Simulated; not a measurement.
# Hg6S4Cl4, a composed functional: a self-consistent calculation at fixed positions

Program: an electronic-structure code (development build), plane waves with its own PAW datasets. The cell is strained, with displaced atoms. It was generated, and needn't be a real material.

## Input

Lengths are in Å, energies in eV and positions fractional. Keys for the starting density, mixing and convergence are left out.

```yaml
crystal:
  lattice:
    - [-4.493388, 4.576066, 4.554394]
    - [4.45352, -4.542544, 4.481004]
    - [4.517826, 4.566981, -4.520872]
  atoms:
    - { symbol: Hg, position: [0.286224, 0.553157, 0.295725] }
    - { symbol: Hg, position: [0.716968, 0.951252, 0.200371] }
    - { symbol: Hg, position: [0.273099, 0.170931, 0.549646] }
    - { symbol: Hg, position: [0.249909, 0.789724, 0.022027] }
    - { symbol: Hg, position: [0.555232, 0.326145, 0.288043] }
    - { symbol: Hg, position: [0.99153, 0.199942, 0.718655] }
    - { symbol: S, position: [0.513813, 0.511279, 0.465271] }
    - { symbol: S, position: [0.470438, 0.96233, 0.945105] }
    - { symbol: S, position: [0.941787, 0.473962, 0.968395] }
    - { symbol: S, position: [0.03648, 0.985488, 0.515947] }
    - { symbol: Cl, position: [0.97943, 0.003741, 0.000691] }
    - { symbol: Cl, position: [0.476374, 0.96499, 0.47653] }
    - { symbol: Cl, position: [0.450234, 0.508374, 0.989943] }
    - { symbol: Cl, position: [0.995455, 0.449701, 0.497191] }
kpoints:
  mp_grid: { grid: [3, 3, 3], shift: [0.5, 0.0, 0.5] }
magnetization:
  spin_polarized: false
scf:
  occupations: { method: fermi_dirac }
  lower_state_search: "off"
hamiltonian:
  pseudopotentials: { kind: paw }
  xc: { exchange: r2scan, correlation: pbe }
basis:
  ecutwfc: 500
```

## Result

- Free energy: -90909.3007 eV per cell, -6493.5215 eV per atom (its zero depends on the PAW datasets)
- Energy extrapolated to zero smearing: -90909.3007 eV per cell
- Valence electrons: 172
- k-points at the start of the run: 14
- Spin: not polarised

Electrons near each atom are the smooth valence density's integral over a sphere (radii in Å: Hg 1.40, S 1.32, Cl 1.28). The spheres may overlap, only waves up to 11 Å⁻¹ are summed, and the values aren't ionic charges.

| Atom | Electrons |
|---|---|
| Hg 1 | 18.80 |
| Hg 2 | 18.49 |
| Hg 3 | 19.17 |
| Hg 4 | 18.66 |
| Hg 5 | 19.12 |
| Hg 6 | 18.78 |
| S 7 | 6.91 |
| S 8 | 5.48 |
| S 9 | 5.16 |
| S 10 | 7.01 |
| Cl 11 | 6.19 |
| Cl 12 | 6.26 |
| Cl 13 | 6.24 |
| Cl 14 | 6.20 |

Long-wave Fourier components of the smooth valence density, as its integral over the cell times exp(-iG·r), in electrons:

| h k l | d, Å | Re | Im |
|---|---|---|---|
| 1 0 0 | 6.450 | -8.89 | -29.8 |
| 0 0 1 | 6.421 | -6.49 | -29.2 |
| 0 1 -1 | 6.403 | -12.0 | 22.7 |
| 1 0 -1 | 6.394 | -4.84 | -32.3 |
| 1 -1 0 | 6.386 | 3.43 | 22.7 |
| 0 1 0 | 6.338 | 10.2 | -18.9 |
| 1 -1 1 | 4.571 | -21.0 | 14.4 |
| 1 1 -1 | 4.518 | -27.1 | 19.7 |
| 1 -1 -1 | 4.486 | -25.7 | 1.19 |
| 1 0 1 | 3.724 | 8.71 | 40.7 |
| 2 -1 0 | 3.721 | -6.74 | 25.7 |
| 0 1 -2 | 3.716 | 14.2 | 46.1 |
| 2 0 -1 | 3.708 | 3.25 | -24.3 |
| 1 1 -2 | 3.697 | 0.45 | -41.3 |

This state isn't known to be the ground state.
